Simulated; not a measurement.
# CuGeLi2, a composed functional: a self-consistent calculation at fixed positions

Program: an electronic-structure code (development build), plane waves with its own PAW datasets. The cell is a known structure type with other elements put in, then strained and with its atoms displaced. It was generated, and needn't be a real material.

## Input

Lengths are in Å, energies in eV and positions fractional. Keys for the starting density, mixing and convergence are left out.

```yaml
crystal:
  lattice:
    - [0.112499, 2.960201, 3.160564]
    - [3.066991, -0.031447, 3.30451]
    - [3.029979, 3.067135, 0.005565]
  atoms:
    - { symbol: Cu, position: [0.75105, 0.750669, 0.752437] }
    - { symbol: Ge, position: [0.504498, 0.485798, 0.494513] }
    - { symbol: Li, position: [0.004334, 0.991862, 0.01093] }
    - { symbol: Li, position: [0.255983, 0.244233, 0.23385] }
kpoints:
  mp_grid: { grid: [3, 3, 3], shift: [0, 0, 0] }
magnetization:
  spin_polarized: false
scf:
  occupations: { method: fermi_dirac }
hamiltonian:
  pseudopotentials: { kind: paw }
  xc:
    exchange: pbe
    correlation: pbe
    exx: { coeff: 0.377, omega: 0.149 }
basis:
  ecutwfc: 420
```

## Result

The hybrid ran on the mesh above. Its free energy and density were then corrected to a 5×5×5 mesh, by adding the change that a PBE run showed between the two meshes.

- Free energy: -11330.8535 eV per cell, -2832.7134 eV per atom (its zero depends on the PAW datasets)
- Valence electrons: 39
- k-points at the start of the run: 14
- Spin: not polarised

Electrons near each atom are the smooth valence density's integral over a sphere (radii in Å: Cu 1.40, Ge 1.40, Li 1.40). The spheres may overlap, only waves up to 11 Å⁻¹ are summed, and the values aren't ionic charges.

| Atom | Electrons |
|---|---|
| Cu 1 | 18.49 |
| Ge 2 | 12.86 |
| Li 3 | 2.78 |
| Li 4 | 2.88 |

Long-wave Fourier components of the smooth valence density, as the integral over the cell of the density times exp(-iG·r), in electrons:

| h k l | d, Å | Re | Im |
|---|---|---|---|
| 0 1 0 | 3.629 | -8.44 | 12.9 |
| 1 1 1 | 3.589 | -9.16 | -14.8 |
| 0 0 1 | 3.579 | -8.12 | 13.1 |
| 1 0 0 | 3.417 | -8.34 | 13.7 |
| 1 1 0 | 3.224 | -5.07 | 0.83 |
| 1 0 1 | 3.026 | -5.01 | 0.07 |
| 0 1 1 | 2.989 | -5.04 | 1.19 |
| 0 1 -1 | 2.258 | 23.5 | 0.66 |
| 1 2 1 | 2.248 | 23.4 | 1.30 |
| 2 1 1 | 2.159 | 22.9 | 0.10 |
| 1 1 2 | 2.155 | 22.8 | 0.63 |
| 1 0 -1 | 2.140 | 22.7 | -0.53 |
| 1 -1 0 | 2.099 | 22.4 | -1.15 |
| 1 2 0 | 1.966 | -5.79 | -10.8 |

This state isn't known to be the ground state.
